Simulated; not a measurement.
# KAg2PS4, PBE: a self-consistent calculation at fixed positions

Program: an electronic-structure code (development build), plane waves with its own PAW datasets. The cell is a slab in vacuum. It was generated, and needn't be a real material.

## Input

Lengths are in Å, energies in eV and positions fractional. Keys for the starting density, mixing and convergence are left out.

```yaml
crystal:
  lattice:
    - [6.202845, 0.0, 0.0]
    - [-2.742609, -5.60095, 0.0]
    - [0.0, 0.0, 20.87762422]
  atoms:
    - { symbol: K, position: [0.33518, 0.589514, 0.46771976] }
    - { symbol: Ag, position: [0.689989, 0.268245, 0.40713445] }
    - { symbol: Ag, position: [0.003276, 0.95057, 0.53240416] }
    - { symbol: P, position: [0.647068, 0.302568, 0.58974141] }
    - { symbol: S, position: [0.225546, 0.085518, 0.4206769] }
    - { symbol: S, position: [0.302103, 0.305525, 0.59286555] }
    - { symbol: S, position: [0.650093, 0.005852, 0.58132599] }
    - { symbol: S, position: [0.854407, 0.558314, 0.51576593] }
kpoints:
  mp_grid: { grid: [3, 3, 1], shift: [0.0, 0.5, 0.0] }
magnetization:
  spin_polarized: false
scf:
  occupations: { method: gaussian, width: 0.1127 }
  lower_state_search: "off"
hamiltonian:
  pseudopotentials: { kind: paw }
  xc: pbe
efield:
  axis: 3
  dipole_correction: true
  amplitude: -0.234
basis:
  ecutwfc: 420
```

## Result

- Free energy: -21082.8959 eV per cell, -2635.3620 eV per atom (its zero depends on the PAW datasets)
- Energy extrapolated to zero smearing: -21082.8954 eV per cell
- Valence electrons: 76
- k-points at the start of the run: 5
- Spin: not polarised

Electrons near each atom are the smooth valence density's integral over a sphere (radii in Å: K 1.40, Ag 1.40, P 1.39, S 1.32). The spheres may overlap, only waves up to 11 Å⁻¹ are summed, and the values aren't ionic charges.

| Atom | Electrons |
|---|---|
| K 1 | 7.84 |
| Ag 2 | 17.81 |
| Ag 3 | 18.16 |
| P 4 | 5.15 |
| S 5 | 5.09 |
| S 6 | 5.27 |
| S 7 | 5.58 |
| S 8 | 5.46 |

Long-wave Fourier components of the smooth valence density, as its integral over the cell times exp(-iG·r), in electrons:

| h k l | d, Å | Re | Im |
|---|---|---|---|
| 0 0 1 | 20.878 | -68.0 | -1.74 |
| 0 0 2 | 10.439 | 47.3 | 2.38 |
| 0 0 3 | 6.959 | -21.7 | -1.09 |
| 0 1 0 | 5.601 | 9.53 | -16.4 |
| 1 0 0 | 5.571 | 3.93 | 9.81 |
| 0 1 1 | 5.410 | -15.2 | 15.9 |
| 0 1 -1 | 5.410 | -2.56 | 8.34 |
| 1 0 1 | 5.383 | -1.79 | -3.73 |
| 1 0 -1 | 5.383 | -9.21 | -11.8 |
| 1 -1 0 | 5.277 | 2.46 | -13.3 |
| 0 0 4 | 5.219 | -0.21 | -2.36 |
| 1 -1 1 | 5.116 | -7.37 | 21.0 |
| 1 -1 -1 | 5.116 | -0.59 | 1.86 |
| 0 1 2 | 4.935 | 17.8 | -8.52 |

This state isn't known to be the ground state.
